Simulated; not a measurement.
# Ag2K3F7, PBEsol with spin-orbit coupling: a self-consistent calculation at fixed positions

Program: an electronic-structure code (development build), plane waves with its own PAW datasets. The cell is a known structure type with other elements put in, at an estimated volume. It was generated, and needn't be a real material.

## Input

Lengths are in Å, energies in eV and positions fractional. Keys for the starting density, mixing and convergence are left out.

```yaml
crystal:
  lattice:
    - [0.0, 4.119099, 0.0]
    - [4.119099, 0.0, 0.0]
    - [2.059549, 2.059549, -10.756495]
  atoms:
    - { symbol: Ag, position: [0.094, 0.094, 0.812] }
    - { symbol: Ag, position: [0.906, 0.906, 0.188] }
    - { symbol: K, position: [0.5, 0.5, 0.0] }
    - { symbol: F, position: [0.0, 0.0, 0.0] }
    - { symbol: F, position: [0.188, 0.188, 0.624] }
    - { symbol: F, position: [0.812, 0.812, 0.376] }
    - { symbol: K, position: [0.312, 0.312, 0.376] }
    - { symbol: K, position: [0.688, 0.688, 0.624] }
    - { symbol: F, position: [0.594, 0.094, 0.812] }
    - { symbol: F, position: [0.094, 0.594, 0.812] }
    - { symbol: F, position: [0.406, 0.906, 0.188] }
    - { symbol: F, position: [0.906, 0.406, 0.188] }
kpoints:
  mp_grid: { grid: [5, 5, 2], shift: [0.5, 0.5, 0.5] }
magnetization:
  noncollinear: true
  spin_orbit: true
scf:
  occupations: { method: fermi_dirac }
hamiltonian:
  pseudopotentials: { kind: paw_fr }
  xc: pbesol
basis:
  ecutwfc: 420
```

## Result

- Free energy: -25203.4170 eV per cell, -2100.2848 eV per atom (its zero depends on the PAW datasets)
- Energy extrapolated to zero smearing: -25203.3602 eV per cell
- Valence electrons: 114
- k-points at the start of the run: 15
- Spin: spinor wavefunctions, with every site's spin moment under 0.01 μB

Electrons near each atom are the smooth valence density's integral over a sphere (radii in Å: Ag 1.40, K 1.40, F 0.96). The spheres may overlap, only waves up to 11 Å⁻¹ are summed, and the values aren't ionic charges.

| Atom | Electrons |
|---|---|
| Ag 1 | 18.55 |
| Ag 2 | 18.55 |
| K 3 | 7.83 |
| F 4 | 6.73 |
| F 5 | 6.70 |
| F 6 | 6.70 |
| K 7 | 7.83 |
| K 8 | 7.83 |
| F 9 | 6.72 |
| F 10 | 6.72 |
| F 11 | 6.72 |
| F 12 | 6.72 |

Long-wave Fourier components of the smooth valence density, as its integral over the cell times exp(-iG·r), in electrons:

| h k l | d, Å | Re | Im |
|---|---|---|---|
| 0 0 1 | 10.757 | 17.9 | 0.00 |
| 0 0 2 | 5.378 | -28.0 | 0.00 |
| 0 1 0 | 4.046 | 24.5 | 0.00 |
| 0 1 1 | 4.046 | 24.5 | 0.00 |
| 1 0 0 | 4.046 | 24.5 | 0.00 |
| 1 0 1 | 4.046 | 24.5 | 0.00 |
| 0 0 3 | 3.586 | -19.5 | 0.00 |
| 0 1 2 | 3.572 | -5.79 | 0.00 |
| 0 1 -1 | 3.572 | -5.79 | 0.00 |
| 1 0 2 | 3.572 | -5.79 | 0.00 |
| 1 0 -1 | 3.572 | -5.79 | 0.00 |
| 0 1 3 | 2.975 | -23.1 | 0.00 |
| 0 1 -2 | 2.975 | -23.1 | 0.00 |
| 1 0 3 | 2.975 | -23.1 | 0.00 |

This state isn't known to be the ground state.
